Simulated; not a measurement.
# BO4GeLi, r2SCAN: a self-consistent calculation at fixed positions

Program: an electronic-structure code (development build), plane waves with its own PAW datasets. The cell matches entry 4001743 of the Crystallography Open Database, at 0.987 times its volume per atom.

## Input

Lengths are in Å, energies in eV and positions fractional. Keys for the starting density, mixing and convergence are left out.

```yaml
crystal:
  lattice:
    - [0.0, 4.481529, 0.0]
    - [4.481529, 0.0, 0.0]
    - [2.240765, 2.240765, -3.435116]
  atoms:
    - { symbol: B, position: [0.75, 0.25, 0.5] }
    - { symbol: O, position: [0.4177, 0.3012, 0.7358] }
    - { symbol: O, position: [0.6988, 0.1535, 0.2642] }
    - { symbol: O, position: [0.8465, 0.963, 0.7358] }
    - { symbol: O, position: [0.037, 0.5823, 0.2642] }
    - { symbol: Ge, position: [0.0, 0.0, 0.0] }
    - { symbol: Li, position: [0.5, 0.5, 0.0] }
kpoints:
  mp_grid: { grid: [5, 5, 5], shift: [0.0, 0.0, 0.5] }
magnetization:
  spin_polarized: false
scf:
  occupations: { method: fermi_dirac, width: 0.0929 }
  lower_state_search: "off"
hamiltonian:
  pseudopotentials: { kind: paw }
  xc: r2scan
basis:
  ecutwfc: 500
```

## Result

- Free energy: -6944.3247 eV per cell, -992.0464 eV per atom (its zero depends on the PAW datasets)
- Energy extrapolated to zero smearing: -6944.3247 eV per cell
- Valence electrons: 44
- k-points at the start of the run: 21
- Spin: not polarised

Electrons near each atom are the smooth valence density's integral over a sphere (radii in Å: B 1.15, O 0.95, Ge 1.40, Li 1.40). The spheres may overlap, only waves up to 11 Å⁻¹ are summed, and the values aren't ionic charges.

| Atom | Electrons |
|---|---|
| B 1 | 5.11 |
| O 2 | 5.95 |
| O 3 | 5.95 |
| O 4 | 5.95 |
| O 5 | 5.95 |
| Ge 6 | 15.10 |
| Li 7 | 3.49 |

Long-wave Fourier components of the smooth valence density, as its integral over the cell times exp(-iG·r), in electrons:

| h k l | d, Å | Re | Im |
|---|---|---|---|
| 0 1 0 | 3.753 | 10.2 | -6.78 |
| 0 1 1 | 3.753 | 10.2 | 6.78 |
| 1 0 0 | 3.753 | 10.2 | 6.78 |
| 1 0 1 | 3.753 | 10.2 | -6.78 |
| 0 0 1 | 3.435 | 9.01 | 0.00 |
| 1 1 1 | 3.169 | 8.34 | 0.00 |
| 1 -1 0 | 3.169 | 8.34 | 0.00 |
| 1 1 0 | 2.329 | 10.6 | 12.6 |
| 1 1 2 | 2.329 | 10.6 | -12.6 |
| 1 -1 -1 | 2.329 | 10.6 | -12.6 |
| 1 -1 1 | 2.329 | 10.6 | 12.6 |
| 0 2 1 | 2.241 | 0.10 | 0.00 |
| 2 0 1 | 2.241 | 0.10 | 0.00 |
| 0 1 2 | 2.039 | 4.58 | 2.32 |

This state isn't known to be the ground state.
